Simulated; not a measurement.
# Tb2O4, r2SCAN with spin-orbit coupling: a self-consistent calculation at fixed positions

Program: an electronic-structure code (development build), plane waves with its own PAW datasets. The cell is a known structure type with other elements put in, at an estimated volume. It was generated, and needn't be a real material.

## Input

Lengths are in Å, energies in eV and positions fractional. Keys for the starting density, mixing and convergence are left out.

```yaml
crystal:
  lattice:
    - [2.615178, 2.615178, 5.230356]
    - [-2.615178, 2.615178, 0.0]
    - [2.615178, 2.615178, 0.0]
  atoms:
    - { symbol: Tb, position: [0.0, 0.0, 0.0], spin: 6, spin_axis: [0.70711, 0.70711, 0.0] }
    - { symbol: Tb, position: [0.5, 0.5, 0.0], spin: -6, spin_axis: [0.70711, 0.70711, 0.0] }
    - { symbol: O, position: [0.25, 0.0, 0.25] }
    - { symbol: O, position: [0.75, 0.5, 0.25] }
    - { symbol: O, position: [0.25, 0.5, 0.75] }
    - { symbol: O, position: [0.75, 0.0, 0.75] }
kpoints:
  mp_grid: { grid: [4, 5, 6], shift: [0.0, 0.5, 0.5] }
magnetization:
  noncollinear: true
  spin_orbit: true
scf:
  occupations: { method: methfessel_paxton, width: 0.0126 }
hamiltonian:
  pseudopotentials: { kind: paw_fr }
  xc: r2scan
basis:
  ecutwfc: 500
```

## Result

- Free energy: -22158.7832 eV per cell, -3693.1305 eV per atom (its zero depends on the PAW datasets)
- Energy extrapolated to zero smearing: -22158.7832 eV per cell
- Valence electrons: 62
- k-points at the start of the run: 36
- Spin: spinor wavefunctions
- Total spin moment of the cell: about (0.0, 0.0, 0.0) μB

Electrons near each atom are the smooth valence density's integral over a sphere (radii in Å: Tb 1.40, O 0.95). The spheres may overlap, only waves up to 11 Å⁻¹ are summed, and the values aren't ionic charges. The spin moments are the program's own, under a smooth weight round each atom that overlaps its neighbours', so an atom can show some of a neighbour's spin and they needn't add up to the total.

| Atom | Electrons | Spin moment (x, y, z), μB |
|---|---|---|
| Tb 1 | 16.85 | 4.41, 4.41, 0.00 |
| Tb 2 | 16.85 | -4.41, -4.41, 0.00 |
| O 3 | 5.77 | 0.00, 0.00, 0.00 |
| O 4 | 5.77 | 0.00, 0.00, 0.00 |
| O 5 | 5.77 | 0.00, 0.00, 0.00 |
| O 6 | 5.77 | 0.00, 0.00, 0.00 |

Long-wave Fourier components of the smooth valence density, as its integral over the cell times exp(-iG·r), in electrons:

| h k l | d, Å | Re | Im |
|---|---|---|---|
| 0 0 1 | 3.020 | 22.9 | 0.00 |
| 1 1 0 | 3.020 | 22.9 | 0.00 |
| 1 -1 0 | 3.020 | 22.9 | 0.00 |
| 2 0 1 | 3.020 | 22.9 | 0.00 |
| 1 1 1 | 2.615 | 3.68 | 0.00 |
| 1 -1 1 | 2.615 | 3.68 | 0.00 |
| 2 0 0 | 2.615 | 3.67 | 0.00 |
| 0 2 0 | 1.849 | 24.1 | 0.00 |
| 1 1 -1 | 1.849 | 24.1 | 0.00 |
| 1 -1 -1 | 1.849 | 24.1 | 0.00 |
| 2 0 2 | 1.849 | 24.1 | 0.00 |
| 3 1 1 | 1.849 | 24.1 | 0.00 |
| 3 -1 1 | 1.849 | 24.1 | 0.00 |
| 0 2 1 | 1.577 | 9.95 | 0.00 |

This state isn't known to be the ground state. An open f shell has many self-consistent states, and a run often ends in a higher one.
